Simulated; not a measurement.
# ReO6NdSr2, PBE: a self-consistent calculation at fixed positions

Program: an electronic-structure code (development build), plane waves with its own PAW datasets. The cell is a known structure type with other elements put in, then strained and with its atoms displaced. It was generated, and needn't be a real material.

## Input

Lengths are in Å, energies in eV and positions fractional. Keys for the starting density, mixing and convergence are left out.

```yaml
crystal:
  lattice:
    - [0.018901, 4.15127, 4.293448]
    - [4.335771, 0.049525, 4.262824]
    - [4.347166, 4.132041, 0.03813]
  atoms:
    - { symbol: Re, position: [0.051635, 0.979285, 0.001072] }
    - { symbol: O, position: [0.74723, 0.248111, 0.25641] }
    - { symbol: O, position: [0.257788, 0.752269, 0.22354] }
    - { symbol: O, position: [0.222904, 0.749305, 0.76118] }
    - { symbol: O, position: [0.773015, 0.211801, 0.766438] }
    - { symbol: O, position: [0.243298, 0.212583, 0.783061] }
    - { symbol: O, position: [0.784668, 0.717213, 0.271275] }
    - { symbol: Nd, position: [0.485515, 0.516949, 0.488843] }
    - { symbol: Sr, position: [0.26157, 0.209589, 0.237353] }
    - { symbol: Sr, position: [0.745665, 0.696106, 0.777369] }
kpoints:
  mp_grid: { grid: [4, 4, 4], shift: [0.0, 0.5, 0.5] }
magnetization:
  spin_polarized: false
scf:
  occupations: { method: fermi_dirac }
  lower_state_search: "off"
hamiltonian:
  pseudopotentials: { kind: paw }
  xc: pbe
basis:
  ecutwfc: 420
```

## Result

- Free energy: -28698.7883 eV per cell, -2869.8788 eV per atom (its zero depends on the PAW datasets)
- Energy extrapolated to zero smearing: -28698.5502 eV per cell
- Valence electrons: 85
- k-points at the start of the run: 32
- Spin: not polarised

Electrons near each atom are the smooth valence density's integral over a sphere (radii in Å: Re 1.40, O 0.95, Nd 1.40, Sr 1.40). The spheres may overlap, only waves up to 11 Å⁻¹ are summed, and the values aren't ionic charges.

| Atom | Electrons |
|---|---|
| Re 1 | 14.43 |
| O 2 | 5.61 |
| O 3 | 5.91 |
| O 4 | 5.65 |
| O 5 | 5.61 |
| O 6 | 5.78 |
| O 7 | 5.62 |
| Nd 8 | 12.07 |
| Sr 9 | 7.95 |
| Sr 10 | 7.95 |

Long-wave Fourier components of the smooth valence density, as its integral over the cell times exp(-iG·r), in electrons:

| h k l | d, Å | Re | Im |
|---|---|---|---|
| 1 1 1 | 4.930 | 1.81 | -2.84 |
| 1 0 0 | 4.901 | 2.88 | -4.40 |
| 0 0 1 | 4.870 | 5.16 | -0.88 |
| 0 1 0 | 4.852 | 2.32 | 2.50 |
| 0 1 1 | 4.332 | 18.1 | 0.33 |
| 1 1 0 | 4.259 | 18.2 | -5.80 |
| 1 0 1 | 4.116 | 16.7 | -2.68 |
| 1 2 1 | 3.039 | 13.9 | 3.08 |
| 1 0 -1 | 3.034 | 14.6 | -5.44 |
| 1 1 2 | 2.995 | 14.3 | -1.70 |
| 2 1 1 | 2.984 | 13.6 | 1.63 |
| 1 -1 0 | 2.973 | 13.1 | -6.72 |
| 0 1 -1 | 2.936 | 14.5 | -0.64 |
| 1 2 2 | 2.606 | 3.85 | -0.17 |

This state isn't known to be the ground state.
